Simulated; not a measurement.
# NiAgF3, B3LYP: a self-consistent calculation at fixed positions

Program: an electronic-structure code (development build), plane waves with its own PAW datasets. The cell is a known structure type with other elements put in, at an estimated volume. It was generated, and needn't be a real material.

## Input

Lengths are in Å, energies in eV and positions fractional. Keys for the starting density, mixing and convergence are left out.

```yaml
crystal:
  lattice:
    - [3.82567648, 0.0, 0.0]
    - [0.0, 3.82567648, 0.0]
    - [0.0, 0.0, 3.82567648]
  atoms:
    - { symbol: Ni, position: [0.5, 0.5, 0.5], spin: 2.0 }
    - { symbol: Ag, position: [0.0, 0.0, 0.0], spin: 0.0 }
    - { symbol: F, position: [0.5, 0.5, 0.0], spin: 0.0 }
    - { symbol: F, position: [0.0, 0.5, 0.5], spin: 0.0 }
    - { symbol: F, position: [0.5, 0.0, 0.5], spin: 0.0 }
kpoints:
  mp_grid: { grid: [5, 5, 5], shift: [0, 0, 0] }
magnetization:
  spin_polarized: true
scf:
  occupations: { method: fermi_dirac }
hamiltonian:
  pseudopotentials: { kind: paw }
  xc: b3lyp
basis:
  ecutwfc: 420
```

## Result

- Free energy: -15882.4850 eV per cell, -3176.4970 eV per atom (its zero depends on the PAW datasets)
- Energy extrapolated to zero smearing: -15882.4850 eV per cell
- Valence electrons: 58
- k-points at the start of the run: 10
- Spin: collinear
- Total spin moment of the cell: about 2.0 μB

Electrons near each atom are the smooth valence density's integral over a sphere (radii in Å: Ni 1.38, Ag 1.40, F 0.96). The spheres may overlap, only waves up to 11 Å⁻¹ are summed, and the values aren't ionic charges. The spin moments are the program's own, from other spheres that don't overlap.

| Atom | Electrons | Spin moment, μB |
|---|---|---|
| Ni 1 | 18.29 | 1.73 |
| Ag 2 | 17.77 | 0.00 |
| F 3 | 6.80 | 0.07 |
| F 4 | 6.80 | 0.07 |
| F 5 | 6.80 | 0.07 |

Long-wave Fourier components of the smooth valence density, as its integral over the cell times exp(-iG·r), in electrons:

| h k l | d, Å | Re | Im |
|---|---|---|---|
| 0 0 1 | 3.826 | -6.23 | 0.00 |
| 0 1 0 | 3.826 | -6.23 | 0.00 |
| 1 0 0 | 3.826 | -6.23 | 0.00 |
| 0 1 1 | 2.705 | 19.3 | 0.00 |
| 0 1 -1 | 2.705 | 19.3 | 0.00 |
| 1 0 1 | 2.705 | 19.3 | 0.00 |
| 1 0 -1 | 2.705 | 19.3 | 0.00 |
| 1 1 0 | 2.705 | 19.3 | 0.00 |
| 1 -1 0 | 2.705 | 19.3 | 0.00 |
| 1 1 1 | 2.209 | 11.6 | 0.00 |
| 1 1 -1 | 2.209 | 11.6 | 0.00 |
| 1 -1 1 | 2.209 | 11.6 | 0.00 |
| 1 -1 -1 | 2.209 | 11.6 | 0.00 |
| 0 0 2 | 1.913 | 29.6 | 0.00 |

This state isn't known to be the ground state.
